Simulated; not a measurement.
# Pr2O6Al2, r2SCAN +U: a self-consistent calculation at fixed positions

Program: an electronic-structure code (development build), plane waves with its own PAW datasets. The cell is strained, with displaced atoms. It was generated, and needn't be a real material.

## Input

Lengths are in Å, energies in eV and positions fractional. Keys for the starting density, mixing and convergence are left out.

```yaml
crystal:
  lattice:
    - [2.737462, 1.540359, 4.348766]
    - [-2.689471, 1.438143, 4.355547]
    - [-0.064526, -3.070621, 4.384875]
  atoms:
    - { symbol: Pr, position: [0.241314, 0.266319, 0.224399] }
    - { symbol: Pr, position: [0.721397, 0.770296, 0.732452] }
    - { symbol: O, position: [0.789665, 0.705427, 0.240033] }
    - { symbol: O, position: [0.257456, 0.792072, 0.711055] }
    - { symbol: O, position: [0.677855, 0.239193, 0.817264] }
    - { symbol: O, position: [0.206191, 0.30476, 0.745722] }
    - { symbol: O, position: [0.739493, 0.211672, 0.291684] }
    - { symbol: O, position: [0.288083, 0.769124, 0.198597] }
    - { symbol: Al, position: [0.002179, 0.014943, 0.992933] }
    - { symbol: Al, position: [0.48115, 0.520276, 0.517515] }
kpoints:
  mp_grid: { grid: [4, 4, 4], shift: [0.5, 0.0, 0.0] }
magnetization:
  spin_polarized: true
scf:
  occupations: { method: fermi_dirac }
hamiltonian:
  pseudopotentials: { kind: paw }
  xc: r2scan
  hubbard:
    projectors: all-electron-ortho-atomic
    sites: [{ species: Pr, l: f, u_eff: 2.71 }]
basis:
  ecutwfc: 500
```

## Result

- Free energy: -18408.8119 eV per cell, -1840.8812 eV per atom (its zero depends on the PAW datasets)
- Energy extrapolated to zero smearing: -18408.8119 eV per cell
- Valence electrons: 68
- k-points at the start of the run: 32
- Spin: collinear
- Total spin moment of the cell: about 4.0 μB

Electrons near each atom are the smooth valence density's integral over a sphere (radii in Å: Pr 1.40, O 0.95, Al 1.40). The spheres may overlap, only waves up to 11 Å⁻¹ are summed, and the values aren't ionic charges. The spin moments are the program's own, from other spheres that don't overlap.

| Atom | Electrons | Spin moment, μB |
|---|---|---|
| Pr 1 | 10.39 | 1.90 |
| Pr 2 | 10.38 | 1.90 |
| O 3 | 5.84 | -0.01 |
| O 4 | 5.87 | -0.01 |
| O 5 | 5.86 | -0.01 |
| O 6 | 5.88 | -0.01 |
| O 7 | 5.81 | -0.01 |
| O 8 | 5.85 | -0.01 |
| Al 9 | 3.84 | 0.00 |
| Al 10 | 4.07 | 0.00 |

Long-wave Fourier components of the smooth valence density, as the integral over the cell of the density times exp(-iG·r), in electrons:

| h k l | d, Å | Re | Im |
|---|---|---|---|
| 1 0 0 | 4.445 | -2.51 | -0.65 |
| 1 1 1 | 4.363 | -0.45 | 0.05 |
| 0 0 1 | 4.323 | 1.83 | 0.03 |
| 0 1 0 | 4.320 | 0.60 | 0.08 |
| 0 1 1 | 3.856 | -3.63 | -1.04 |
| 1 0 1 | 3.764 | -2.52 | -3.67 |
| 1 1 0 | 3.715 | -3.92 | 0.78 |
| 1 -1 0 | 2.712 | 0.43 | 1.36 |
| 1 0 -1 | 2.695 | 0.04 | 1.00 |
| 2 1 1 | 2.682 | 2.00 | 0.93 |
| 1 1 2 | 2.676 | 1.62 | 3.35 |
| 1 2 1 | 2.657 | 2.23 | 0.35 |
| 0 1 -1 | 2.608 | 1.09 | -1.84 |
| 1 -1 -1 | 2.337 | 1.03 | -0.74 |

This state isn't known to be the ground state. An open f shell has many self-consistent states, and a run often ends in a higher one.
